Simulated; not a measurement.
# SbNiTb, PBE: a self-consistent calculation at fixed positions

Program: an electronic-structure code (development build), plane waves with its own PAW datasets. The cell is strained, with displaced atoms. It was generated, and needn't be a real material.

## Input

Lengths are in Å, energies in eV and positions fractional. Keys for the starting density, mixing and convergence are left out.

```yaml
crystal:
  lattice:
    - [0.056303, 3.067726, 3.150514]
    - [3.079423, 0.050248, 3.156569]
    - [3.232445, 3.226802, -0.102773]
  atoms:
    - { symbol: Sb, position: [0.938283, 0.972947, 0.058727] }
    - { symbol: Ni, position: [0.273758, 0.205665, 0.272902] }
    - { symbol: Tb, position: [0.556457, 0.422096, 0.465757] }
kpoints:
  mp_grid: { grid: [5, 5, 5], shift: [0.0, 0.5, 0.0] }
magnetization:
  spin_polarized: false
scf:
  occupations: { method: gaussian, width: 0.0127 }
  lower_state_search: "off"
hamiltonian:
  pseudopotentials: { kind: paw }
  xc: pbe
basis:
  ecutwfc: 420
```

## Result

- Free energy: -22263.5599 eV per cell, -7421.1866 eV per atom (its zero depends on the PAW datasets)
- Energy extrapolated to zero smearing: -22263.5595 eV per cell
- Valence electrons: 52
- k-points at the start of the run: 63
- Spin: not polarised

Electrons near each atom are the smooth valence density's integral over a sphere (radii in Å: Sb 1.40, Ni 1.38, Tb 1.40). The spheres may overlap, only waves up to 11 Å⁻¹ are summed, and the values aren't ionic charges.

| Atom | Electrons |
|---|---|
| Sb 1 | 13.37 |
| Ni 2 | 17.91 |
| Tb 3 | 17.15 |

Long-wave Fourier components of the smooth valence density, as its integral over the cell times exp(-iG·r), in electrons:

| h k l | d, Å | Re | Im |
|---|---|---|---|
| 0 0 1 | 3.799 | -5.63 | -21.6 |
| 1 1 1 | 3.640 | -2.13 | 12.2 |
| 0 1 0 | 3.558 | 2.45 | -18.6 |
| 1 0 0 | 3.549 | -5.09 | -6.12 |
| 1 1 0 | 3.203 | 6.12 | 4.79 |
| 0 1 1 | 3.122 | 4.30 | 4.07 |
| 1 0 1 | 3.116 | 7.75 | 2.54 |
| 1 1 2 | 2.282 | 25.7 | 1.78 |
| 0 1 -1 | 2.271 | 25.0 | 10.7 |
| 1 0 -1 | 2.268 | 24.0 | -0.31 |
| 1 2 1 | 2.204 | 22.8 | 11.7 |
| 2 1 1 | 2.197 | 25.2 | 1.63 |
| 1 -1 0 | 2.136 | 21.7 | -9.47 |
| 1 1 -1 | 1.968 | -1.37 | -4.72 |

This state isn't known to be the ground state.
